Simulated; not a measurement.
# H2S4O8, r2SCAN: a self-consistent calculation at fixed positions

Program: an electronic-structure code (development build), plane waves with its own PAW datasets. The cell is a known structure type with other elements put in, at an estimated volume. It was generated, and needn't be a real material.

## Input

Lengths are in Å, energies in eV and positions fractional. Keys for the starting density, mixing and convergence are left out.

```yaml
crystal:
  lattice:
    - [0.0, 4.172506, 4.172506]
    - [4.172506, 0.0, 4.172506]
    - [4.172506, 4.172506, 0.0]
  atoms:
    - { symbol: H, position: [0.0, 0.0, 0.0] }
    - { symbol: H, position: [0.25, 0.25, 0.25] }
    - { symbol: S, position: [0.625, 0.625, 0.625] }
    - { symbol: S, position: [0.125, 0.625, 0.625] }
    - { symbol: S, position: [0.625, 0.625, 0.125] }
    - { symbol: S, position: [0.625, 0.125, 0.625] }
    - { symbol: O, position: [0.376, 0.376, 0.376] }
    - { symbol: O, position: [0.378, 0.874, 0.874] }
    - { symbol: O, position: [0.376, 0.376, 0.872] }
    - { symbol: O, position: [0.874, 0.378, 0.874] }
    - { symbol: O, position: [0.872, 0.376, 0.376] }
    - { symbol: O, position: [0.874, 0.874, 0.874] }
    - { symbol: O, position: [0.376, 0.872, 0.376] }
    - { symbol: O, position: [0.874, 0.874, 0.378] }
kpoints:
  mp_grid: { grid: [4, 4, 4], shift: [0.0, 0.0, 0.0] }
magnetization:
  spin_polarized: false
scf:
  occupations: { method: gaussian, width: 0.0229 }
  lower_state_search: "off"
hamiltonian:
  pseudopotentials: { kind: paw }
  xc: r2scan
basis:
  ecutwfc: 500
```

## Result

- Free energy: -8174.7881 eV per cell, -583.9134 eV per atom (its zero depends on the PAW datasets)
- Energy extrapolated to zero smearing: -8174.7862 eV per cell
- Valence electrons: 74
- k-points at the start of the run: 8
- Spin: not polarised

Electrons near each atom are the smooth valence density's integral over a sphere (radii in Å: H 0.66, S 1.32, O 0.95). The spheres may overlap, only waves up to 11 Å⁻¹ are summed, and the values aren't ionic charges.

| Atom | Electrons |
|---|---|
| H 1 | 0.35 |
| H 2 | 0.35 |
| S 3 | 5.17 |
| S 4 | 5.17 |
| S 5 | 5.17 |
| S 6 | 5.17 |
| O 7 | 5.49 |
| O 8 | 5.49 |
| O 9 | 5.49 |
| O 10 | 5.49 |
| O 11 | 5.49 |
| O 12 | 5.49 |
| O 13 | 5.49 |
| O 14 | 5.49 |

Long-wave Fourier components of the smooth valence density, as its integral over the cell times exp(-iG·r), in electrons:

| h k l | d, Å | Re | Im |
|---|---|---|---|
| 0 0 1 | 4.818 | -5.21 | 5.21 |
| 0 1 0 | 4.818 | -5.21 | 5.21 |
| 1 0 0 | 4.818 | -5.21 | 5.21 |
| 1 1 1 | 4.818 | -5.21 | -5.21 |
| 0 1 -1 | 2.950 | 0.90 | 0.00 |
| 1 0 -1 | 2.950 | 0.90 | 0.00 |
| 1 1 2 | 2.950 | 0.90 | 0.00 |
| 1 2 1 | 2.950 | 0.90 | 0.00 |
| 1 -1 0 | 2.950 | 0.90 | 0.00 |
| 2 1 1 | 2.950 | 0.90 | 0.00 |
| 0 1 2 | 2.516 | 2.62 | 2.62 |
| 0 2 1 | 2.516 | 2.62 | 2.62 |
| 1 0 2 | 2.516 | 2.62 | 2.62 |
| 1 2 2 | 2.516 | 2.62 | -2.62 |

This state isn't known to be the ground state.
